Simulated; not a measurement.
# Ge8Ni8Pr4, PBE: a self-consistent calculation at fixed positions

Program: an electronic-structure code (development build), plane waves with its own PAW datasets. The cell is a slab in vacuum. It was generated, and needn't be a real material.

## Input

Lengths are in Å, energies in eV and positions fractional. Keys for the starting density, mixing and convergence are left out.

```yaml
crystal:
  lattice:
    - [5.71442, 0.0, 0.0]
    - [-2.719988, -5.057782, 0.0]
    - [0.0, 0.0, 23.554025]
  atoms:
    - { symbol: Ge, position: [0.497779, 0.489243, 0.041] }
    - { symbol: Ge, position: [0.01601, 0.017006, 0.146945] }
    - { symbol: Ge, position: [0.515769, 0.555128, 0.281466] }
    - { symbol: Ge, position: [0.956068, 0.009602, 0.397505] }
    - { symbol: Ge, position: [0.750023, 0.258601, 0.03829] }
    - { symbol: Ge, position: [0.257731, 0.72927, 0.162999] }
    - { symbol: Ge, position: [0.711284, 0.207214, 0.275463] }
    - { symbol: Ge, position: [0.252142, 0.776921, 0.410523] }
    - { symbol: Ni, position: [0.656342, 0.892849, 0.09186] }
    - { symbol: Ni, position: [0.144984, 0.398268, 0.220968] }
    - { symbol: Ni, position: [0.627026, 0.903516, 0.337619] }
    - { symbol: Ni, position: [0.066145, 0.34762, 0.456851] }
    - { symbol: Ni, position: [0.12826, 0.341849, 0.09896] }
    - { symbol: Ni, position: [0.62232, 0.874294, 0.19189] }
    - { symbol: Ni, position: [0.120266, 0.448664, 0.335422] }
    - { symbol: Ni, position: [0.546284, 0.846209, 0.461465] }
    - { symbol: Pr, position: [0.136275, 0.815175, 0.033202] }
    - { symbol: Pr, position: [0.66964, 0.422538, 0.15122] }
    - { symbol: Pr, position: [0.154093, 0.909553, 0.279378] }
    - { symbol: Pr, position: [0.687195, 0.420604, 0.384599] }
kpoints:
  mp_grid: { grid: [4, 4, 1], shift: [0.0, 0.5, 0.0] }
magnetization:
  spin_polarized: false
scf:
  occupations: { method: fermi_dirac }
  lower_state_search: "off"
hamiltonian:
  pseudopotentials: { kind: paw }
  xc: pbe
basis:
  ecutwfc: 420
```

## Result

- Free energy: -108816.7074 eV per cell, -5440.8354 eV per atom (its zero depends on the PAW datasets)
- Energy extrapolated to zero smearing: -108815.7717 eV per cell
- Valence electrons: 308
- k-points at the start of the run: 8
- Spin: not polarised

Electrons near each atom are the smooth valence density's integral over a sphere (radii in Å: Ge 1.40, Ni 1.38, Pr 1.40). The spheres may overlap, only waves up to 11 Å⁻¹ are summed, and the values aren't ionic charges.

| Atom | Electrons |
|---|---|
| Ge 1 | 13.13 |
| Ge 2 | 13.71 |
| Ge 3 | 13.27 |
| Ge 4 | 13.31 |
| Ge 5 | 13.17 |
| Ge 6 | 13.81 |
| Ge 7 | 13.31 |
| Ge 8 | 13.64 |
| Ni 9 | 18.00 |
| Ni 10 | 17.85 |
| Ni 11 | 18.20 |
| Ni 12 | 17.44 |
| Ni 13 | 18.18 |
| Ni 14 | 18.24 |
| Ni 15 | 17.78 |
| Ni 16 | 17.73 |
| Pr 17 | 10.41 |
| Pr 18 | 10.48 |
| Pr 19 | 10.45 |
| Pr 20 | 10.50 |

Long-wave Fourier components of the smooth valence density, as its integral over the cell times exp(-iG·r), in electrons:

| h k l | d, Å | Re | Im |
|---|---|---|---|
| 0 0 1 | 23.554 | 8.78 | -201 |
| 0 0 2 | 11.777 | -7.10 | -5.74 |
| 0 0 3 | 7.851 | 1.80 | -72.7 |
| 0 0 4 | 5.888 | -19.4 | -3.86 |
| 0 1 0 | 5.058 | -1.31 | 8.56 |
| 1 0 0 | 5.033 | -0.62 | 3.84 |
| 0 1 1 | 4.945 | 0.66 | -9.27 |
| 0 1 -1 | 4.945 | -12.8 | -10.8 |
| 1 0 1 | 4.922 | -4.97 | 8.08 |
| 1 0 -1 | 4.922 | -7.61 | 7.97 |
| 1 -1 0 | 4.917 | -19.1 | 95.6 |
| 1 -1 1 | 4.814 | 79.8 | -7.88 |
| 1 -1 -1 | 4.814 | -48.4 | -27.4 |
| 0 0 5 | 4.711 | -4.18 | -29.2 |

This state isn't known to be the ground state.
